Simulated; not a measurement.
# PtRb2Te6, PBE: a self-consistent calculation at fixed positions

Program: an electronic-structure code (development build), plane waves with its own PAW datasets. The cell is a known structure type with other elements put in, at an estimated volume. It was generated, and needn't be a real material.

## Input

Lengths are in Å, energies in eV and positions fractional. Keys for the starting density, mixing and convergence are left out.

```yaml
crystal:
  lattice:
    - [0.0, 5.193166, 5.193166]
    - [5.193166, 0.0, 5.193166]
    - [5.193166, 5.193166, 0.0]
  atoms:
    - { symbol: Pt, position: [0.0, 0.0, 0.0] }
    - { symbol: Rb, position: [0.25, 0.25, 0.25] }
    - { symbol: Rb, position: [0.75, 0.75, 0.75] }
    - { symbol: Te, position: [0.765, 0.235, 0.235] }
    - { symbol: Te, position: [0.235, 0.765, 0.235] }
    - { symbol: Te, position: [0.235, 0.765, 0.765] }
    - { symbol: Te, position: [0.765, 0.235, 0.765] }
    - { symbol: Te, position: [0.235, 0.235, 0.765] }
    - { symbol: Te, position: [0.765, 0.765, 0.235] }
kpoints:
  mp_grid: { grid: [3, 3, 3], shift: [0.0, 0.0, 0.0] }
magnetization:
  spin_polarized: false
scf:
  occupations: { method: fermi_dirac }
  lower_state_search: "off"
hamiltonian:
  pseudopotentials: { kind: paw }
  xc: pbe
basis:
  ecutwfc: 420
```

## Result

- Free energy: -60937.1242 eV per cell, -6770.7916 eV per atom (its zero depends on the PAW datasets)
- Energy extrapolated to zero smearing: -60936.9885 eV per cell
- Valence electrons: 132
- k-points at the start of the run: 4
- Spin: not polarised

Electrons near each atom are the smooth valence density's integral over a sphere (radii in Å: Pt 1.40, Rb 1.40, Te 1.40). The spheres may overlap, only waves up to 11 Å⁻¹ are summed, and the values aren't ionic charges.

| Atom | Electrons |
|---|---|
| Pt 1 | 17.91 |
| Rb 2 | 7.49 |
| Rb 3 | 7.49 |
| Te 4 | 14.15 |
| Te 5 | 14.15 |
| Te 6 | 14.15 |
| Te 7 | 14.15 |
| Te 8 | 14.15 |
| Te 9 | 14.15 |

Long-wave Fourier components of the smooth valence density, as its integral over the cell times exp(-iG·r), in electrons:

| h k l | d, Å | Re | Im |
|---|---|---|---|
| 0 0 1 | 5.997 | 23.4 | 0.00 |
| 0 1 0 | 5.997 | 23.4 | 0.00 |
| 1 0 0 | 5.997 | 23.4 | 0.00 |
| 1 1 1 | 5.997 | 23.4 | 0.00 |
| 0 1 1 | 5.193 | 28.1 | 0.00 |
| 1 0 1 | 5.193 | 28.1 | 0.00 |
| 1 1 0 | 5.193 | 28.1 | 0.00 |
| 1 1 2 | 3.672 | 1.77 | 0.00 |
| 1 2 1 | 3.672 | 1.77 | 0.00 |
| 1 -1 0 | 3.672 | 1.77 | 0.00 |
| 2 1 1 | 3.672 | 1.77 | 0.00 |
| 0 1 -1 | 3.672 | 1.77 | 0.00 |
| 1 0 -1 | 3.672 | 1.77 | 0.00 |
| 1 2 2 | 3.132 | 9.58 | 0.00 |

This state isn't known to be the ground state.
